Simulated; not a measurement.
# Cs2Y2ZnCdS6, r2SCAN: a self-consistent calculation at fixed positions

Program: an electronic-structure code (development build), plane waves with its own PAW datasets. The cell is a crystal's, with a point defect. It was generated, and needn't be a real material.

## Input

Lengths are in Å, energies in eV and positions fractional. Keys for the starting density, mixing and convergence are left out.

```yaml
crystal:
  lattice:
    - [4.079989, -0.038292, -0.011599]
    - [2.111449, -7.850626, -0.023596]
    - [0.030276, -0.024895, -10.437032]
  atoms:
    - { symbol: Cs, position: [0.704469, 0.490885, 0.732059] }
    - { symbol: Cs, position: [0.286865, 0.494487, 0.242228] }
    - { symbol: "Y", position: [0.992538, 0.996542, 0.983247] }
    - { symbol: "Y", position: [0.008496, 0.986882, 0.480272] }
    - { symbol: Zn, position: [0.460411, 0.081688, 0.761397] }
    - { symbol: Cd, position: [0.574168, 0.895278, 0.254513] }
    - { symbol: S, position: [0.342187, 0.250627, 0.948933] }
    - { symbol: S, position: [0.589086, 0.760931, 0.458225] }
    - { symbol: S, position: [0.716255, 0.770502, 0.043897] }
    - { symbol: S, position: [0.391577, 0.254382, 0.537501] }
    - { symbol: S, position: [0.109239, 0.858648, 0.728658] }
    - { symbol: S, position: [0.928828, 0.10189, 0.257721] }
kpoints:
  mp_grid: { grid: [5, 3, 2], shift: [0.0, 0.0, 0.5] }
magnetization:
  spin_polarized: false
scf:
  occupations: { method: gaussian, width: 0.1305 }
  lower_state_search: "off"
hamiltonian:
  pseudopotentials: { kind: paw }
  xc: r2scan
total_charge: 2
basis:
  ecutwfc: 500
```

## Result

- Free energy: -36148.6360 eV per cell, -3012.3863 eV per atom (its zero depends on the PAW datasets)
- Energy extrapolated to zero smearing: -36148.5877 eV per cell
- Valence electrons: 106
- k-points at the start of the run: 15
- Spin: not polarised

Electrons near each atom are the smooth valence density's integral over a sphere (radii in Å: Cs 1.40, Y 1.40, Zn 1.40, Cd 1.40, S 1.32). The spheres may overlap, only waves up to 11 Å⁻¹ are summed, and the values aren't ionic charges.

| Atom | Electrons |
|---|---|
| Cs 1 | 6.66 |
| Cs 2 | 6.65 |
| Y 3 | 8.74 |
| Y 4 | 8.83 |
| Zn 5 | 10.99 |
| Cd 6 | 18.89 |
| S 7 | 5.18 |
| S 8 | 5.31 |
| S 9 | 5.31 |
| S 10 | 5.05 |
| S 11 | 5.16 |
| S 12 | 5.33 |

Long-wave Fourier components of the smooth valence density, as its integral over the cell times exp(-iG·r), in electrons:

| h k l | d, Å | Re | Im |
|---|---|---|---|
| 0 0 1 | 10.437 | -1.41 | -7.84 |
| 0 1 0 | 7.830 | 37.0 | 7.11 |
| 0 1 1 | 6.277 | 15.5 | -7.64 |
| 0 1 -1 | 6.250 | -14.5 | 4.67 |
| 0 0 2 | 5.218 | -16.6 | 4.04 |
| 0 1 2 | 4.352 | -0.69 | 1.99 |
| 0 1 -2 | 4.333 | -4.02 | -10.8 |
| 1 1 0 | 3.966 | -12.6 | 2.10 |
| 1 0 0 | 3.930 | -14.7 | 4.02 |
| 0 2 0 | 3.915 | 16.7 | 11.0 |
| 1 1 1 | 3.715 | -3.75 | 9.19 |
| 1 1 -1 | 3.699 | -2.51 | -3.66 |
| 1 0 1 | 3.683 | 9.71 | 4.21 |
| 1 0 -1 | 3.673 | -5.18 | -2.72 |

This state isn't known to be the ground state.
